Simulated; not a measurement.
# Cl12Rb4Pb3, r2SCAN: a self-consistent calculation at fixed positions

Program: an electronic-structure code (development build), plane waves with its own PAW datasets. The cell is a crystal's, with a point defect. It was generated, and needn't be a real material.

## Input

Lengths are in Å, energies in eV and positions fractional. Keys for the starting density, mixing and convergence are left out.

```yaml
crystal:
  lattice:
    - [8.479323, 0.005765, 0.12446]
    - [2.115192, -6.71479, -0.111214]
    - [-0.159537, -0.22675, -10.754504]
  atoms:
    - { symbol: Cl, position: [0.472618, 0.1619, 0.700787] }
    - { symbol: Cl, position: [0.965411, 0.109538, 0.758549] }
    - { symbol: Cl, position: [0.006427, 0.839313, 0.248985] }
    - { symbol: Cl, position: [0.56719, 0.849013, 0.282628] }
    - { symbol: Rb, position: [0.198964, 0.476748, 0.747271] }
    - { symbol: Rb, position: [0.623841, 0.531715, 0.765996] }
    - { symbol: Rb, position: [0.391469, 0.471052, 0.22304] }
    - { symbol: Rb, position: [0.862692, 0.511505, 0.219995] }
    - { symbol: Cl, position: [0.302203, 0.723384, 0.928492] }
    - { symbol: Cl, position: [0.823256, 0.718747, 0.963903] }
    - { symbol: Cl, position: [0.180369, 0.236286, 0.473283] }
    - { symbol: Cl, position: [0.660136, 0.314672, 0.407821] }
    - { symbol: Cl, position: [0.213307, 0.306433, 0.031381] }
    - { symbol: Cl, position: [0.720124, 0.282891, 0.058423] }
    - { symbol: Cl, position: [0.289689, 0.697687, 0.526849] }
    - { symbol: Cl, position: [0.836955, 0.680629, 0.545205] }
    - { symbol: Pb, position: [0.977239, 0.088476, 0.991352] }
    - { symbol: Pb, position: [0.510402, 0.031663, 0.014021] }
    - { symbol: Pb, position: [0.004006, 0.999433, 0.488164] }
kpoints:
  mp_grid: { grid: [3, 3, 2], shift: [0.0, 0.5, 0.0] }
magnetization:
  spin_polarized: false
scf:
  occupations: { method: fermi_dirac }
  lower_state_search: "off"
hamiltonian:
  pseudopotentials: { kind: paw }
  xc: r2scan
total_charge: 1
basis:
  ecutwfc: 500
```

## Result

- Free energy: -61904.2334 eV per cell, -3258.1175 eV per atom (its zero depends on the PAW datasets)
- Energy extrapolated to zero smearing: -61904.0103 eV per cell
- Valence electrons: 161
- k-points at the start of the run: 10
- Spin: not polarised

Electrons near each atom are the smooth valence density's integral over a sphere (radii in Å: Cl 1.28, Rb 1.40, Pb 1.40). The spheres may overlap, only waves up to 11 Å⁻¹ are summed, and the values aren't ionic charges.

| Atom | Electrons |
|---|---|
| Cl 1 | 6.09 |
| Cl 2 | 6.19 |
| Cl 3 | 6.14 |
| Cl 4 | 6.07 |
| Rb 5 | 7.52 |
| Rb 6 | 7.45 |
| Rb 7 | 7.47 |
| Rb 8 | 7.51 |
| Cl 9 | 6.16 |
| Cl 10 | 6.18 |
| Cl 11 | 6.10 |
| Cl 12 | 6.07 |
| Cl 13 | 6.22 |
| Cl 14 | 6.33 |
| Cl 15 | 6.11 |
| Cl 16 | 6.02 |
| Pb 17 | 11.91 |
| Pb 18 | 11.71 |
| Pb 19 | 11.68 |

Long-wave Fourier components of the smooth valence density, as its integral over the cell times exp(-iG·r), in electrons:

| h k l | d, Å | Re | Im |
|---|---|---|---|
| 0 0 1 | 10.744 | 13.6 | -2.41 |
| 1 0 0 | 8.084 | 10.7 | 2.57 |
| 0 1 0 | 6.712 | 7.12 | -7.58 |
| 1 0 -1 | 6.590 | -17.5 | 5.01 |
| 1 0 1 | 6.337 | -0.64 | 5.45 |
| 1 1 0 | 6.153 | 11.6 | 3.04 |
| 0 1 1 | 5.803 | 9.41 | -7.91 |
| 0 1 -1 | 5.587 | 1.53 | -7.58 |
| 0 0 2 | 5.372 | 21.2 | 0.02 |
| 1 1 1 | 5.357 | -8.52 | 1.53 |
| 1 1 -1 | 5.322 | -9.65 | -2.73 |
| 1 0 -2 | 4.561 | 15.5 | -5.02 |
| 1 -1 0 | 4.537 | 15.8 | 1.49 |
| 1 0 2 | 4.392 | 14.0 | -0.85 |

This state isn't known to be the ground state.
